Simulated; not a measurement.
# Mo6Sn2, PBE: a self-consistent calculation at fixed positions

Program: an electronic-structure code (development build), plane waves with its own PAW datasets. The cell is strained, with displaced atoms. It was generated, and needn't be a real material.

## Input

Lengths are in Å, energies in eV and positions fractional. Keys for the starting density, mixing and convergence are left out.

```yaml
crystal:
  lattice:
    - [5.149916, 0.002122, -0.005647]
    - [0.002122, 5.155351, 0.004877]
    - [-0.005647, 0.004877, 5.150276]
  atoms:
    - { symbol: Mo, position: [0.305247, 0.920725, 0.459392] }
    - { symbol: Mo, position: [0.475968, 0.743939, 0.035108] }
    - { symbol: Mo, position: [0.760211, 0.924576, 0.502923] }
    - { symbol: Mo, position: [0.506703, 0.235471, 0.044496] }
    - { symbol: Mo, position: [0.973809, 0.49626, 0.701638] }
    - { symbol: Mo, position: [0.986942, 0.480911, 0.236536] }
    - { symbol: Sn, position: [0.016586, 0.951023, 0.015725] }
    - { symbol: Sn, position: [0.533086, 0.52114, 0.560443] }
kpoints:
  mp_grid: { grid: [4, 4, 4], shift: [0.0, 0.5, 0.5] }
magnetization:
  spin_polarized: false
scf:
  occupations: { method: fermi_dirac }
  lower_state_search: "off"
hamiltonian:
  pseudopotentials: { kind: paw }
  xc: pbe
basis:
  ecutwfc: 420
```

## Result

- Free energy: -41779.2876 eV per cell, -5222.4109 eV per atom (its zero depends on the PAW datasets)
- Energy extrapolated to zero smearing: -41779.2014 eV per cell
- Valence electrons: 112
- k-points at the start of the run: 32
- Spin: not polarised

Electrons near each atom are the smooth valence density's integral over a sphere (radii in Å: Mo 1.40, Sn 1.40). The spheres may overlap, only waves up to 11 Å⁻¹ are summed, and the values aren't ionic charges.

| Atom | Electrons |
|---|---|
| Mo 1 | 13.10 |
| Mo 2 | 12.98 |
| Mo 3 | 13.06 |
| Mo 4 | 12.68 |
| Mo 5 | 12.99 |
| Mo 6 | 12.82 |
| Sn 7 | 12.67 |
| Sn 8 | 13.06 |

Long-wave Fourier components of the smooth valence density, as its integral over the cell times exp(-iG·r), in electrons:

| h k l | d, Å | Re | Im |
|---|---|---|---|
| 0 1 0 | 5.155 | -2.39 | 14.0 |
| 0 0 1 | 5.150 | -2.06 | -5.64 |
| 1 0 0 | 5.150 | -3.02 | 3.38 |
| 0 1 1 | 3.647 | 3.63 | -12.9 |
| 1 0 -1 | 3.646 | 4.86 | -5.57 |
| 1 1 0 | 3.645 | -0.98 | -5.39 |
| 1 -1 0 | 3.642 | -4.75 | -3.65 |
| 0 1 -1 | 3.640 | 4.70 | -0.56 |
| 1 0 1 | 3.638 | -3.39 | -4.50 |
| 1 -1 -1 | 2.978 | 1.94 | -8.58 |
| 1 1 -1 | 2.975 | 6.12 | 2.99 |
| 1 1 1 | 2.975 | 4.95 | 6.57 |
| 1 -1 1 | 2.970 | 0.80 | 0.83 |
| 0 2 0 | 2.578 | 19.8 | 13.1 |

This state isn't known to be the ground state.
